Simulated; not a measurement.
# S2Cr2Ce2O2, r2SCAN with spin-orbit coupling: a self-consistent calculation at fixed positions

Program: an electronic-structure code (development build), plane waves with its own PAW datasets. The cell is a known structure type with other elements put in, at an estimated volume. It was generated, and needn't be a real material.

## Input

Lengths are in Å, energies in eV and positions fractional. Keys for the starting density, mixing and convergence are left out.

```yaml
crystal:
  lattice:
    - [3.967574, 0.0, 0.0]
    - [0.0, 3.967574, 0.0]
    - [0.0, 0.0, 8.442777]
  atoms:
    - { symbol: S, position: [0.25, 0.25, 0.67] }
    - { symbol: S, position: [0.75, 0.75, 0.33] }
    - { symbol: Cr, position: [0.25, 0.75, 0.5] }
    - { symbol: Cr, position: [0.75, 0.25, 0.5] }
    - { symbol: Ce, position: [0.25, 0.25, 0.1508] }
    - { symbol: Ce, position: [0.75, 0.75, 0.8492] }
    - { symbol: O, position: [0.25, 0.75, 0.0] }
    - { symbol: O, position: [0.75, 0.25, 0.0] }
kpoints:
  mp_grid: { grid: [5, 5, 2], shift: [0.5, 0.5, 0.0] }
magnetization:
  noncollinear: true
  spin_orbit: true
scf:
  occupations: { method: fermi_dirac, width: 0.0424 }
hamiltonian:
  pseudopotentials: { kind: paw_fr }
  xc: r2scan
basis:
  ecutwfc: 500
```

## Result

- Free energy: -22871.5539 eV per cell, -2858.9442 eV per atom (its zero depends on the PAW datasets)
- Energy extrapolated to zero smearing: -22871.5070 eV per cell
- Valence electrons: 76
- k-points at the start of the run: 12
- Spin: spinor wavefunctions, with every site's spin moment under 0.01 μB

Electrons near each atom are the smooth valence density's integral over a sphere (radii in Å: S 1.32, Cr 1.40, Ce 1.40, O 0.95). The spheres may overlap, only waves up to 11 Å⁻¹ are summed, and the values aren't ionic charges.

| Atom | Electrons |
|---|---|
| S 1 | 5.49 |
| S 2 | 5.49 |
| Cr 3 | 13.40 |
| Cr 4 | 13.40 |
| Ce 5 | 9.32 |
| Ce 6 | 9.32 |
| O 7 | 5.74 |
| O 8 | 5.74 |

Long-wave Fourier components of the smooth valence density, as its integral over the cell times exp(-iG·r), in electrons:

| h k l | d, Å | Re | Im |
|---|---|---|---|
| 0 0 1 | 8.443 | -7.84 | 0.00 |
| 0 0 2 | 4.221 | 24.3 | 0.00 |
| 0 1 1 | 3.591 | -3.73 | 0.00 |
| 0 1 -1 | 3.591 | 3.73 | 0.00 |
| 1 0 1 | 3.591 | -3.73 | 0.00 |
| 1 0 -1 | 3.591 | 3.73 | 0.00 |
| 0 1 2 | 2.891 | -12.1 | 0.00 |
| 0 1 -2 | 2.891 | 12.1 | 0.00 |
| 1 0 2 | 2.891 | -12.1 | 0.00 |
| 1 0 -2 | 2.891 | 12.1 | 0.00 |
| 0 0 3 | 2.814 | -12.4 | 0.00 |
| 1 1 0 | 2.805 | 13.9 | 0.00 |
| 1 -1 0 | 2.805 | -13.9 | 0.00 |
| 1 1 1 | 2.662 | -11.1 | 0.00 |

A later search on this cell and these settings reached a state 377 meV per atom lower, so the state above isn't the ground state. An open f shell has many self-consistent states, and a run often ends in a higher one.
